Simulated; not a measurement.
# O6NiSr2Mo, PBE: a self-consistent calculation at fixed positions

Program: an electronic-structure code (development build), plane waves with its own PAW datasets. The cell is strained, with displaced atoms. It was generated, and needn't be a real material.

## Input

Lengths are in Å, energies in eV and positions fractional. Keys for the starting density, mixing and convergence are left out.

```yaml
crystal:
  lattice:
    - [-0.009459, 3.911246, 3.924586]
    - [3.921682, 0.004865, 3.910262]
    - [3.924715, 3.899955, 0.001832]
  atoms:
    - { symbol: O, position: [0.736877, 0.241723, 0.245337] }
    - { symbol: O, position: [0.216184, 0.745049, 0.255359] }
    - { symbol: O, position: [0.299261, 0.741446, 0.762174] }
    - { symbol: O, position: [0.76457, 0.270081, 0.722158] }
    - { symbol: O, position: [0.242266, 0.28254, 0.738] }
    - { symbol: O, position: [0.720496, 0.791067, 0.220868] }
    - { symbol: Ni, position: [0.521688, 0.468264, 0.481156] }
    - { symbol: Sr, position: [0.220235, 0.251078, 0.252171] }
    - { symbol: Sr, position: [0.754001, 0.744374, 0.747098] }
    - { symbol: Mo, position: [0.004142, 0.073793, 0.994892] }
kpoints:
  mp_grid: { grid: [4, 4, 4], shift: [0.0, 0.0, 0.0] }
magnetization:
  spin_polarized: false
scf:
  occupations: { method: gaussian, width: 0.1005 }
  lower_state_search: "off"
hamiltonian:
  pseudopotentials: { kind: paw }
  xc: pbe
basis:
  ecutwfc: 420
```

## Result

- Free energy: -21292.2729 eV per cell, -2129.2273 eV per atom (its zero depends on the PAW datasets)
- Energy extrapolated to zero smearing: -21292.2570 eV per cell
- Valence electrons: 88
- k-points at the start of the run: 36
- Spin: not polarised

Electrons near each atom are the smooth valence density's integral over a sphere (radii in Å: O 0.95, Ni 1.38, Sr 1.40, Mo 1.40). The spheres may overlap, only waves up to 11 Å⁻¹ are summed, and the values aren't ionic charges.

| Atom | Electrons |
|---|---|
| O 1 | 5.94 |
| O 2 | 5.69 |
| O 3 | 5.58 |
| O 4 | 5.69 |
| O 5 | 5.86 |
| O 6 | 5.60 |
| Ni 7 | 18.46 |
| Sr 8 | 8.08 |
| Sr 9 | 8.10 |
| Mo 10 | 14.16 |

Long-wave Fourier components of the smooth valence density, as its integral over the cell times exp(-iG·r), in electrons:

| h k l | d, Å | Re | Im |
|---|---|---|---|
| 1 0 0 | 4.535 | -4.93 | 2.22 |
| 1 1 1 | 4.521 | -4.09 | -7.20 |
| 0 0 1 | 4.518 | -5.36 | -1.47 |
| 0 1 0 | 4.513 | -6.91 | -7.35 |
| 0 1 1 | 3.928 | 20.8 | -0.59 |
| 1 1 0 | 3.917 | 21.0 | -4.01 |
| 1 0 1 | 3.903 | 21.8 | -1.44 |
| 1 0 -1 | 2.778 | 19.2 | -2.25 |
| 1 -1 0 | 2.771 | 18.1 | 2.62 |
| 2 1 1 | 2.770 | 18.3 | -5.03 |
| 1 2 1 | 2.769 | 16.2 | 2.63 |
| 1 1 2 | 2.766 | 18.8 | 2.61 |
| 0 1 -1 | 2.759 | 19.5 | 2.49 |
| 1 -1 -1 | 2.371 | -4.21 | 7.29 |

This state isn't known to be the ground state.
